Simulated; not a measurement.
# Pt3YbB, PBE: a self-consistent calculation at fixed positions

Program: an electronic-structure code (development build), plane waves with its own PAW datasets. The cell is a known structure type with other elements put in, then strained and with its atoms displaced. It was generated, and needn't be a real material.

## Input

Lengths are in Å, energies in eV and positions fractional. Keys for the starting density, mixing and convergence are left out.

```yaml
crystal:
  lattice:
    - [4.083701, -0.013615, 0.015818]
    - [-0.013615, 4.051114, -0.010194]
    - [0.015818, -0.010194, 4.099718]
  atoms:
    - { symbol: Pt, position: [0.99932, 0.483234, 0.492463] }
    - { symbol: Pt, position: [0.500094, 0.018655, 0.503214] }
    - { symbol: Pt, position: [0.50167, 0.497349, 0.002525] }
    - { symbol: Yb, position: [0.992388, 0.012934, 0.998349] }
    - { symbol: B, position: [0.502554, 0.504737, 0.49839] }
kpoints:
  mp_grid: { grid: [5, 5, 5], shift: [0.0, 0.0, 0.5] }
magnetization:
  spin_polarized: false
scf:
  occupations: { method: fermi_dirac }
  lower_state_search: "off"
hamiltonian:
  pseudopotentials: { kind: paw }
  xc: pbe
basis:
  ecutwfc: 420
```

## Result

- Free energy: -51521.7352 eV per cell, -10304.3470 eV per atom (its zero depends on the PAW datasets)
- Energy extrapolated to zero smearing: -51521.6337 eV per cell
- Valence electrons: 81
- k-points at the start of the run: 63
- Spin: not polarised

Electrons near each atom are the smooth valence density's integral over a sphere (radii in Å: Pt 1.40, Yb 1.40, B 1.15). The spheres may overlap, only waves up to 11 Å⁻¹ are summed, and the values aren't ionic charges.

| Atom | Electrons |
|---|---|
| Pt 1 | 17.47 |
| Pt 2 | 17.50 |
| Pt 3 | 17.46 |
| Yb 4 | 22.40 |
| B 5 | 4.01 |

Long-wave Fourier components of the smooth valence density, as its integral over the cell times exp(-iG·r), in electrons:

| h k l | d, Å | Re | Im |
|---|---|---|---|
| 0 0 1 | 4.100 | 3.69 | -0.41 |
| 1 0 0 | 4.083 | 3.66 | 1.16 |
| 0 1 0 | 4.051 | 3.61 | -4.73 |
| 1 0 1 | 2.904 | 6.86 | 0.44 |
| 0 1 -1 | 2.889 | 6.84 | -0.24 |
| 1 -1 0 | 2.886 | 6.86 | 1.65 |
| 1 0 -1 | 2.882 | 6.85 | 1.17 |
| 0 1 1 | 2.874 | 6.79 | 1.86 |
| 1 1 0 | 2.866 | 6.97 | -0.45 |
| 1 -1 1 | 2.370 | 37.7 | 1.92 |
| 1 1 1 | 2.351 | 37.4 | -0.23 |
| 1 -1 -1 | 2.350 | 37.3 | 1.47 |
| 1 1 -1 | 2.347 | 37.4 | -0.67 |
| 0 0 2 | 2.050 | 32.6 | 0.41 |

This state isn't known to be the ground state.
